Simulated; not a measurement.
# N2Br2H8, a composed functional: a self-consistent calculation at fixed positions

Program: an electronic-structure code (development build), plane waves with its own PAW datasets. The cell matches entry 1008129 of the Crystallography Open Database, at 1.001 times its volume per atom.

## Input

Lengths are in Å, energies in eV and positions fractional. Keys for the starting density, mixing and convergence are left out.

```yaml
crystal:
  lattice:
    - [5.82834759, 0.0, 0.0]
    - [0.0, 5.82834759, 0.0]
    - [0.0, 0.0, 4.13766661]
  atoms:
    - { symbol: "N", position: [0.0, 0.0, 0.0] }
    - { symbol: "N", position: [0.5, 0.5, 0.0] }
    - { symbol: Br, position: [0.0, 0.5, 0.47] }
    - { symbol: Br, position: [0.5, 0.0, 0.53] }
    - { symbol: H, position: [0.0, 0.147, 0.147] }
    - { symbol: H, position: [0.353, 0.5, 0.147] }
    - { symbol: H, position: [0.0, 0.853, 0.147] }
    - { symbol: H, position: [0.647, 0.5, 0.147] }
    - { symbol: H, position: [0.5, 0.353, 0.853] }
    - { symbol: H, position: [0.853, 0.0, 0.853] }
    - { symbol: H, position: [0.5, 0.647, 0.853] }
    - { symbol: H, position: [0.147, 0.0, 0.853] }
kpoints:
  mp_grid: { grid: [3, 3, 4], shift: [0.5, 0.5, 0.0] }
magnetization:
  spin_polarized: false
scf:
  occupations: { method: fermi_dirac }
  lower_state_search: "off"
hamiltonian:
  pseudopotentials: { kind: paw }
  xc:
    exchange: { pbe: { weight: 1.0, kappa: 0.974, mu: 0.1348 } }
    correlation: pbesol
basis:
  ecutwfc: 420
```

## Result

- Free energy: -6379.3980 eV per cell, -531.6165 eV per atom (its zero depends on the PAW datasets)
- Energy extrapolated to zero smearing: -6379.3980 eV per cell
- Valence electrons: 32
- k-points at the start of the run: 9
- Spin: not polarised

Electrons near each atom are the smooth valence density's integral over a sphere (radii in Å: N 1.02, Br 1.40, H 0.66). The spheres may overlap, only waves up to 11 Å⁻¹ are summed, and the values aren't ionic charges.

| Atom | Electrons |
|---|---|
| N 1 | 5.57 |
| N 2 | 5.57 |
| Br 3 | 6.07 |
| Br 4 | 6.07 |
| H 5 | 0.88 |
| H 6 | 0.88 |
| H 7 | 0.88 |
| H 8 | 0.88 |
| H 9 | 0.88 |
| H 10 | 0.88 |
| H 11 | 0.88 |
| H 12 | 0.88 |

Long-wave Fourier components of the smooth valence density, as its integral over the cell times exp(-iG·r), in electrons:

| h k l | d, Å | Re | Im |
|---|---|---|---|
| 0 0 1 | 4.138 | 2.57 | 0.00 |
| 1 1 0 | 4.121 | 2.39 | 0.00 |
| 1 -1 0 | 4.121 | 2.39 | 0.00 |
| 0 1 1 | 3.374 | 0.00 | 2.06 |
| 0 1 -1 | 3.374 | 0.00 | -2.06 |
| 1 0 1 | 3.374 | 0.00 | -2.06 |
| 1 0 -1 | 3.374 | 0.00 | 2.06 |
| 1 1 1 | 2.920 | 13.7 | 0.00 |
| 1 1 -1 | 2.920 | 13.7 | 0.00 |
| 1 -1 1 | 2.920 | 13.7 | 0.00 |
| 1 -1 -1 | 2.920 | 13.7 | 0.00 |
| 0 2 0 | 2.914 | 13.7 | 0.00 |
| 2 0 0 | 2.914 | 13.7 | 0.00 |
| 0 2 1 | 2.383 | 3.28 | 0.00 |

This state isn't known to be the ground state.
